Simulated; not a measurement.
# RbO3I, r2SCAN: a self-consistent calculation at fixed positions

Program: an electronic-structure code (development build), plane waves with its own PAW datasets. The cell is a crystal's, with a point defect. It was generated, and needn't be a real material.

## Input

Lengths are in Å, energies in eV and positions fractional. Keys for the starting density, mixing and convergence are left out.

```yaml
crystal:
  lattice:
    - [4.62201, -0.026556, -0.009718]
    - [-0.026556, 4.504375, -0.00256]
    - [-0.009718, -0.00256, 4.523619]
  atoms:
    - { symbol: Rb, position: [0.024086, 0.988232, 0.019981] }
    - { symbol: O, position: [0.483883, 0.442592, 0.452914] }
    - { symbol: I, position: [0.507674, 0.498752, 0.969686] }
    - { symbol: O, position: [0.019216, 0.552084, 0.516394] }
    - { symbol: O, position: [0.537559, 0.019775, 0.452889] }
kpoints:
  mp_grid: { grid: [4, 4, 4], shift: [0.5, 0.5, 0.5] }
magnetization:
  spin_polarized: false
scf:
  occupations: { method: fermi_dirac, width: 0.0421 }
  lower_state_search: "off"
hamiltonian:
  pseudopotentials: { kind: paw }
  xc: r2scan
basis:
  ecutwfc: 500
```

## Result

- Free energy: -12500.8123 eV per cell, -2500.1625 eV per atom (its zero depends on the PAW datasets)
- Energy extrapolated to zero smearing: -12500.7965 eV per cell
- Valence electrons: 44
- k-points at the start of the run: 32
- Spin: not polarised

Electrons near each atom are the smooth valence density's integral over a sphere (radii in Å: Rb 1.40, O 0.95, I 1.40). The spheres may overlap, only waves up to 11 Å⁻¹ are summed, and the values aren't ionic charges.

| Atom | Electrons |
|---|---|
| Rb 1 | 7.52 |
| O 2 | 5.33 |
| I 3 | 14.93 |
| O 4 | 5.24 |
| O 5 | 5.25 |

Long-wave Fourier components of the smooth valence density, as the integral over the cell of the density times exp(-iG·r), in electrons:

| h k l | d, Å | Re | Im |
|---|---|---|---|
| 1 0 0 | 4.622 | -11.9 | -0.24 |
| 0 0 1 | 4.524 | 3.69 | -0.77 |
| 0 1 0 | 4.504 | -11.4 | -0.43 |
| 1 -1 0 | 3.245 | 10.2 | -3.19 |
| 1 0 -1 | 3.240 | -2.19 | -0.68 |
| 1 0 1 | 3.226 | -2.06 | 0.27 |
| 1 1 0 | 3.207 | 10.6 | 4.77 |
| 0 1 -1 | 3.194 | -1.32 | 3.95 |
| 0 1 1 | 3.190 | -2.72 | -2.26 |
| 1 -1 -1 | 2.639 | 16.2 | -0.82 |
| 1 -1 1 | 2.634 | 16.0 | 0.97 |
| 1 1 -1 | 2.621 | 15.0 | -6.17 |
| 1 1 1 | 2.612 | 16.4 | -4.28 |
| 2 0 0 | 2.311 | 19.9 | -3.20 |

This state isn't known to be the ground state.
